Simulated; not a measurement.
# Cl2Si2Al, ωPBEh: a self-consistent calculation at fixed positions

Program: an electronic-structure code (development build), plane waves with its own PAW datasets. The cell is a crystal's, with a point defect. It was generated, and needn't be a real material.

## Input

Lengths are in Å, energies in eV and positions fractional. Keys for the starting density, mixing and convergence are left out.

```yaml
crystal:
  lattice:
    - [-0.024348, 0.035333, 4.094813]
    - [4.234479, -2.819895, 1.996798]
    - [4.36771, 2.98174, -2.048013]
  atoms:
    - { symbol: Cl, position: [0.508643, 0.701922, 0.716698] }
    - { symbol: Cl, position: [0.502199, 0.288885, 0.286456] }
    - { symbol: Si, position: [0.805889, 0.711675, 0.282872] }
    - { symbol: Al, position: [0.2096, 0.302201, 0.694554] }
    - { symbol: Si, position: [0.000202, 0.005763, 0.00205] }
kpoints:
  mp_grid: { grid: [3, 2, 2], shift: [0, 0, 0] }
magnetization:
  spin_polarized: false
scf:
  occupations: { method: fermi_dirac }
hamiltonian:
  pseudopotentials: { kind: paw }
  xc: wpbeh
basis:
  ecutwfc: 420
```

## Result

The hybrid ran on the mesh above. Its free energy and density were then corrected to a 5×4×4 mesh, by adding the change that a PBE run showed between the two meshes.

- Free energy: -3973.0330 eV per cell, -794.6066 eV per atom (its zero depends on the PAW datasets)
- Valence electrons: 25
- k-points at the start of the run: 8
- Spin: not polarised

Electrons near each atom are the smooth valence density's integral over a sphere (radii in Å: Cl 1.28, Si 1.40, Al 1.40). The spheres may overlap, only waves up to 11 Å⁻¹ are summed, and the values aren't ionic charges.

| Atom | Electrons |
|---|---|
| Cl 1 | 6.19 |
| Cl 2 | 6.18 |
| Si 3 | 2.95 |
| Al 4 | 1.85 |
| Si 5 | 2.94 |

Long-wave Fourier components of the smooth valence density, as its integral over the cell times exp(-iG·r), in electrons:

| h k l | d, Å | Re | Im |
|---|---|---|---|
| 0 0 1 | 4.914 | -0.97 | -0.89 |
| 0 1 0 | 4.745 | -1.56 | 0.69 |
| 0 1 1 | 4.299 | -3.34 | -0.17 |
| 1 0 -1 | 3.714 | 1.26 | 0.28 |
| 1 1 0 | 3.679 | 1.37 | 0.16 |
| 1 0 0 | 3.379 | -6.29 | 0.88 |
| 1 1 -1 | 3.324 | -6.41 | -0.76 |
| 0 1 -1 | 2.917 | 6.54 | 0.04 |
| 1 1 1 | 2.672 | 6.21 | 0.33 |
| 1 0 -2 | 2.670 | 6.10 | -0.52 |
| 1 -1 -1 | 2.642 | 6.00 | 0.16 |
| 0 1 2 | 2.611 | 4.21 | -0.45 |
| 1 2 0 | 2.590 | 5.59 | -0.34 |
| 0 2 1 | 2.535 | 4.15 | 0.52 |

This state isn't known to be the ground state.
